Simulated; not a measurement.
# NdGeSn3, PBE: a self-consistent calculation at fixed positions

Program: an electronic-structure code (development build), plane waves with its own PAW datasets. The cell is a known structure type with other elements put in, then strained and with its atoms displaced. It was generated, and needn't be a real material.

## Input

Lengths are in Å, energies in eV and positions fractional. Keys for the starting density, mixing and convergence are left out.

```yaml
crystal:
  lattice:
    - [-0.019649, 4.420377, -0.034715]
    - [4.409362, -0.019649, -0.045618]
    - [2.251341, 2.243349, -5.546412]
  atoms:
    - { symbol: Nd, position: [0.55408, 0.562076, 0.864373] }
    - { symbol: Ge, position: [0.174802, 0.165209, 0.64794] }
    - { symbol: Sn, position: [0.967073, 0.963643, 0.071326] }
    - { symbol: Sn, position: [0.845245, 0.316997, 0.352898] }
    - { symbol: Sn, position: [0.334042, 0.824406, 0.34846] }
kpoints:
  mp_grid: { grid: [5, 5, 3], shift: [0.0, 0.0, 0.5] }
magnetization:
  spin_polarized: false
scf:
  occupations: { method: fermi_dirac }
  lower_state_search: "off"
hamiltonian:
  pseudopotentials: { kind: paw }
  xc: pbe
basis:
  ecutwfc: 420
```

## Result

- Free energy: -29694.8992 eV per cell, -5938.9798 eV per atom (its zero depends on the PAW datasets)
- Energy extrapolated to zero smearing: -29694.5900 eV per cell
- Valence electrons: 70
- k-points at the start of the run: 38
- Spin: not polarised

Electrons near each atom are the smooth valence density's integral over a sphere (radii in Å: Nd 1.40, Ge 1.40, Sn 1.40). The spheres may overlap, only waves up to 11 Å⁻¹ are summed, and the values aren't ionic charges.

| Atom | Electrons |
|---|---|
| Nd 1 | 11.59 |
| Ge 2 | 13.26 |
| Sn 3 | 12.78 |
| Sn 4 | 12.51 |
| Sn 5 | 12.51 |

Long-wave Fourier components of the smooth valence density, as its integral over the cell times exp(-iG·r), in electrons:

| h k l | d, Å | Re | Im |
|---|---|---|---|
| 0 0 1 | 5.505 | -3.47 | -5.73 |
| 1 0 1 | 4.124 | 6.11 | 2.88 |
| 0 1 1 | 4.122 | 6.08 | 4.07 |
| 1 0 0 | 4.079 | 7.21 | -5.35 |
| 0 1 0 | 4.064 | 7.74 | -4.20 |
| 1 -1 0 | 3.136 | 8.48 | 1.59 |
| 1 1 1 | 3.107 | 8.25 | 2.66 |
| 0 1 2 | 2.850 | -4.58 | -13.1 |
| 1 0 2 | 2.846 | -4.25 | -11.7 |
| 1 0 -1 | 2.802 | -5.33 | 12.1 |
| 0 1 -1 | 2.792 | -5.30 | 11.9 |
| 0 0 2 | 2.752 | -3.21 | 5.42 |
| 1 1 2 | 2.736 | 13.6 | 19.8 |
| 1 -1 -1 | 2.729 | 12.2 | -21.0 |

This state isn't known to be the ground state.
